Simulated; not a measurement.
# Te3O, r2SCAN: a self-consistent calculation at fixed positions

Program: an electronic-structure code (development build), plane waves with its own PAW datasets. The system is an isolated atom, molecule or cluster in a periodic box.

## Input

Lengths are in Å, energies in eV and positions fractional. Keys for the starting density, mixing and convergence are left out.

```yaml
crystal:
  lattice:
    - [13.929376, 0.0, 0.0]
    - [0.0, 13.929376, 0.0]
    - [0.0, 0.0, 13.929376]
  atoms:
    - { symbol: Te, position: [0.354643404, 0.416044837, 0.535115267] }
    - { symbol: Te, position: [0.64541475, 0.416044837, 0.535115267] }
    - { symbol: O, position: [0.5, 0.5, 0.5] }
    - { symbol: Te, position: [0.500029077, 0.667859963, 0.535115267] }
kpoints:
  mp_grid: { grid: [1, 1, 1], shift: [0.0, 0.0, 0.0] }
magnetization:
  spin_polarized: false
scf:
  occupations: { method: methfessel_paxton, width: 0.0135 }
  lower_state_search: "off"
hamiltonian:
  pseudopotentials: { kind: paw }
  xc: r2scan
basis:
  ecutwfc: 500
```

## Result

- Free energy: -21544.3534 eV per cell, -5386.0884 eV per atom (its zero depends on the PAW datasets)
- Energy extrapolated to zero smearing: -21544.3527 eV per cell
- Valence electrons: 54
- k-points at the start of the run: 1
- Spin: not polarised

Electrons near each atom are the smooth valence density's integral over a sphere (radii in Å: Te 1.40, O 0.95). The spheres may overlap, only waves up to 11 Å⁻¹ are summed, and the values aren't ionic charges.

| Atom | Electrons |
|---|---|
| Te 1 | 13.79 |
| Te 2 | 13.79 |
| O 3 | 5.36 |
| Te 4 | 13.79 |

Long-wave Fourier components of the smooth valence density, as its integral over the cell times exp(-iG·r), in electrons:

| h k l | d, Å | Re | Im |
|---|---|---|---|
| 0 0 1 | 13.929 | -51.2 | 10.1 |
| 0 1 0 | 13.929 | -40.5 | -2.07 |
| 1 0 0 | 13.929 | -40.5 | 0.01 |
| 0 1 1 | 9.850 | 38.9 | -5.33 |
| 0 1 -1 | 9.850 | 38.0 | 9.24 |
| 1 0 1 | 9.850 | 38.5 | -7.29 |
| 1 0 -1 | 9.850 | 38.5 | 7.28 |
| 1 1 0 | 9.850 | 29.3 | -3.74 |
| 1 -1 0 | 9.850 | 29.3 | 3.74 |
| 1 1 1 | 8.042 | -27.1 | 8.49 |
| 1 1 -1 | 8.042 | -28.7 | -1.41 |
| 1 -1 1 | 8.042 | -28.7 | 1.42 |
| 1 -1 -1 | 8.042 | -27.1 | -8.49 |
| 0 0 2 | 6.965 | 43.8 | -17.9 |

This state isn't known to be the ground state.
